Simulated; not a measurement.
# PbAs3Cr, PBE with spin-orbit coupling: a self-consistent calculation at fixed positions

Program: an electronic-structure code (development build), plane waves with its own PAW datasets. The cell is a known structure type with other elements put in, then strained and with its atoms displaced. It was generated, and needn't be a real material.

## Input

Lengths are in Å, energies in eV and positions fractional. Keys for the starting density, mixing and convergence are left out.

```yaml
crystal:
  lattice:
    - [5.051874, -0.074101, -0.021431]
    - [-0.074101, 5.015468, -0.02776]
    - [-0.021431, -0.02776, 5.079655]
  atoms:
    - { symbol: Pb, position: [0.535522, 0.506488, 0.483735] }
    - { symbol: As, position: [0.96367, 0.489336, 0.461946] }
    - { symbol: As, position: [0.496142, 0.947473, 0.544667] }
    - { symbol: As, position: [0.486052, 0.475239, 0.010947] }
    - { symbol: Cr, position: [0.937349, 0.019735, 0.997488], spin: 3, spin_axis: [-0.00422, -0.00546, 0.99998] }
kpoints:
  mp_grid: { grid: [4, 4, 4], shift: [0.5, 0.0, 0.5] }
magnetization:
  noncollinear: true
  spin_orbit: true
scf:
  occupations: { method: methfessel_paxton, width: 0.0414 }
hamiltonian:
  pseudopotentials: { kind: paw_fr }
  xc: pbe
basis:
  ecutwfc: 420
```

## Result

- Free energy: -29881.8800 eV per cell, -5976.3760 eV per atom (its zero depends on the PAW datasets)
- Energy extrapolated to zero smearing: -29881.8801 eV per cell
- Valence electrons: 73
- k-points at the start of the run: 64
- Spin: spinor wavefunctions
- Total spin moment of the cell: about (-1.1, -1.4, -3.4) μB

Electrons near each atom are the smooth valence density's integral over a sphere (radii in Å: Pb 1.40, As 1.40, Cr 1.40). The spheres may overlap, only waves up to 11 Å⁻¹ are summed, and the values aren't ionic charges. The spin moments are the program's own, under a smooth weight round each atom that overlaps its neighbours', so an atom can show some of a neighbour's spin and they needn't add up to the total.

| Atom | Electrons | Spin moment (x, y, z), μB |
|---|---|---|
| Pb 1 | 12.83 | 0.00, 0.00, 0.01 |
| As 2 | 14.22 | 0.03, 0.04, 0.11 |
| As 3 | 14.11 | 0.04, 0.05, 0.12 |
| As 4 | 13.97 | 0.04, 0.05, 0.12 |
| Cr 5 | 12.56 | -1.03, -1.39, -3.25 |

Long-wave Fourier components of the smooth valence density, as its integral over the cell times exp(-iG·r), in electrons:

| h k l | d, Å | Re | Im |
|---|---|---|---|
| 0 0 1 | 5.079 | -10.9 | -1.28 |
| 1 0 0 | 5.050 | -12.7 | 8.41 |
| 0 1 0 | 5.014 | -12.3 | 0.26 |
| 1 -1 0 | 3.612 | 7.06 | 4.38 |
| 1 0 -1 | 3.597 | 6.37 | 2.78 |
| 0 1 -1 | 3.588 | 9.87 | -13.5 |
| 1 0 1 | 3.566 | 7.77 | -4.98 |
| 0 1 1 | 3.548 | 7.32 | 1.26 |
| 1 1 0 | 3.507 | 7.93 | -3.90 |
| 1 -1 1 | 2.946 | 27.7 | 2.36 |
| 1 -1 -1 | 2.941 | 30.6 | 5.52 |
| 1 1 -1 | 2.905 | 29.1 | 14.3 |
| 1 1 1 | 2.867 | 29.3 | 11.1 |
| 0 0 2 | 2.540 | 38.6 | -0.34 |

This state isn't known to be the ground state.
